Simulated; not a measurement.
# Ni2SrSb2, a composed functional: a self-consistent calculation at fixed positions

Program: an electronic-structure code (development build), plane waves with its own PAW datasets. The cell is strained, with displaced atoms. It was generated, and needn't be a real material.

## Input

Lengths are in Å, energies in eV and positions fractional. Keys for the starting density, mixing and convergence are left out.

```yaml
crystal:
  lattice:
    - [-0.00553, 4.53336, 0.003465]
    - [4.510604, -0.00553, 0.013177]
    - [2.236619, 2.259729, -5.475547]
  atoms:
    - { symbol: Ni, position: [0.736662, 0.252585, 0.50199], spin: 2.0 }
    - { symbol: Ni, position: [0.242841, 0.776907, 0.499808], spin: 2.0 }
    - { symbol: Sr, position: [0.011571, 0.00576, 0.013906], spin: 0.0 }
    - { symbol: Sb, position: [0.377554, 0.387922, 0.255182], spin: 0.0 }
    - { symbol: Sb, position: [0.613179, 0.631956, 0.768034], spin: 0.0 }
kpoints:
  mp_grid: { grid: [4, 4, 4], shift: [0, 0, 0] }
magnetization:
  spin_polarized: true
scf:
  occupations: { method: fermi_dirac, width: 0.012 }
hamiltonian:
  pseudopotentials: { kind: paw }
  xc:
    exchange: pbe
    correlation: pbe
    exx: { coeff: 0.187, omega: 0.201 }
basis:
  ecutwfc: 420
```

## Result

- Free energy: -28199.9760 eV per cell, -5639.9952 eV per atom (its zero depends on the PAW datasets)
- Energy extrapolated to zero smearing: -28199.9759 eV per cell
- Valence electrons: 76
- k-points at the start of the run: 36
- Spin: collinear
- Total spin moment of the cell: about 1.1 μB

Electrons near each atom are the smooth valence density's integral over a sphere (radii in Å: Ni 1.38, Sr 1.40, Sb 1.40). The spheres may overlap, only waves up to 11 Å⁻¹ are summed, and the values aren't ionic charges. The spin moments are the program's own, from other spheres that don't overlap.

| Atom | Electrons | Spin moment, μB |
|---|---|---|
| Ni 1 | 17.51 | 0.24 |
| Ni 2 | 17.39 | 0.83 |
| Sr 3 | 7.99 | 0.00 |
| Sb 4 | 13.29 | 0.02 |
| Sb 5 | 13.24 | 0.02 |

Long-wave Fourier components of the smooth valence density, as the integral over the cell of the density times exp(-iG·r), in electrons:

| h k l | d, Å | Re | Im |
|---|---|---|---|
| 0 0 1 | 5.484 | -24.4 | -0.54 |
| 1 0 0 | 4.192 | -10.7 | -0.91 |
| 1 0 1 | 4.187 | -8.99 | -0.40 |
| 0 1 0 | 4.180 | -7.30 | 0.48 |
| 0 1 1 | 4.163 | -11.8 | 1.67 |
| 1 -1 0 | 3.201 | -4.26 | -2.88 |
| 1 1 1 | 3.194 | -4.67 | -2.01 |
| 0 1 -1 | 2.848 | 13.3 | 0.63 |
| 1 0 -1 | 2.848 | 15.9 | 1.13 |
| 1 0 2 | 2.844 | 15.5 | -2.33 |
| 0 1 2 | 2.832 | 16.7 | -3.46 |
| 1 -1 1 | 2.768 | 30.2 | 3.45 |
| 1 1 0 | 2.766 | 31.2 | -1.21 |
| 1 -1 -1 | 2.761 | 31.0 | 4.63 |

This state isn't known to be the ground state.
